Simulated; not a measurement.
# VTe2, ωPBEh: a self-consistent calculation at fixed positions

Program: an electronic-structure code (development build), plane waves with its own PAW datasets. The cell is a known structure type with other elements put in, then strained and with its atoms displaced. It was generated, and needn't be a real material.

## Input

Lengths are in Å, energies in eV and positions fractional. Keys for the starting density, mixing and convergence are left out.

```yaml
crystal:
  lattice:
    - [3.720895, 0.027216, -0.004271]
    - [-1.836878, 3.215087, 0.001337]
    - [-0.007401, -0.001598, 6.437689]
  atoms:
    - { symbol: V, position: [0.975802, 0.02751, 0.978793] }
    - { symbol: Te, position: [0.388271, 0.677333, 0.247529] }
    - { symbol: Te, position: [0.683813, 0.370822, 0.751994] }
kpoints:
  mp_grid: { grid: [3, 3, 2], shift: [0, 0, 0] }
magnetization:
  spin_polarized: false
scf:
  occupations: { method: fermi_dirac }
hamiltonian:
  pseudopotentials: { kind: paw }
  xc: wpbeh
basis:
  ecutwfc: 420
```

## Result

The hybrid ran on the mesh above. Its free energy and density were then corrected to a 6×6×3 mesh, by adding the change that a PBE run showed between the two meshes.

- Free energy: -16874.0946 eV per cell, -5624.6982 eV per atom (its zero depends on the PAW datasets)
- Valence electrons: 45
- k-points at the start of the run: 10
- Spin: not polarised

Electrons near each atom are the smooth valence density's integral over a sphere (radii in Å: V 1.40, Te 1.40). The spheres may overlap, only waves up to 11 Å⁻¹ are summed, and the values aren't ionic charges.

| Atom | Electrons |
|---|---|
| V 1 | 12.23 |
| Te 2 | 14.11 |
| Te 3 | 14.24 |

Long-wave Fourier components of the smooth valence density, as the integral over the cell of the density times exp(-iG·r), in electrons:

| h k l | d, Å | Re | Im |
|---|---|---|---|
| 0 0 1 | 6.438 | 11.9 | 1.53 |
| 1 0 0 | 3.244 | -3.01 | 4.07 |
| 0 1 0 | 3.228 | -2.66 | 0.21 |
| 0 0 2 | 3.219 | -11.5 | 2.22 |
| 1 -1 0 | 3.204 | 1.98 | 3.27 |
| 1 0 -1 | 2.900 | 22.1 | -3.05 |
| 1 0 1 | 2.895 | -6.61 | 5.61 |
| 0 1 -1 | 2.886 | -7.20 | -0.13 |
| 0 1 1 | 2.885 | 22.6 | -2.52 |
| 1 -1 -1 | 2.870 | -9.32 | 2.87 |
| 1 -1 1 | 2.866 | 24.1 | 2.31 |
| 1 0 -2 | 2.288 | 14.9 | -2.78 |
| 1 0 2 | 2.283 | 13.9 | 0.89 |
| 0 1 -2 | 2.280 | 13.5 | -3.94 |

This state isn't known to be the ground state.
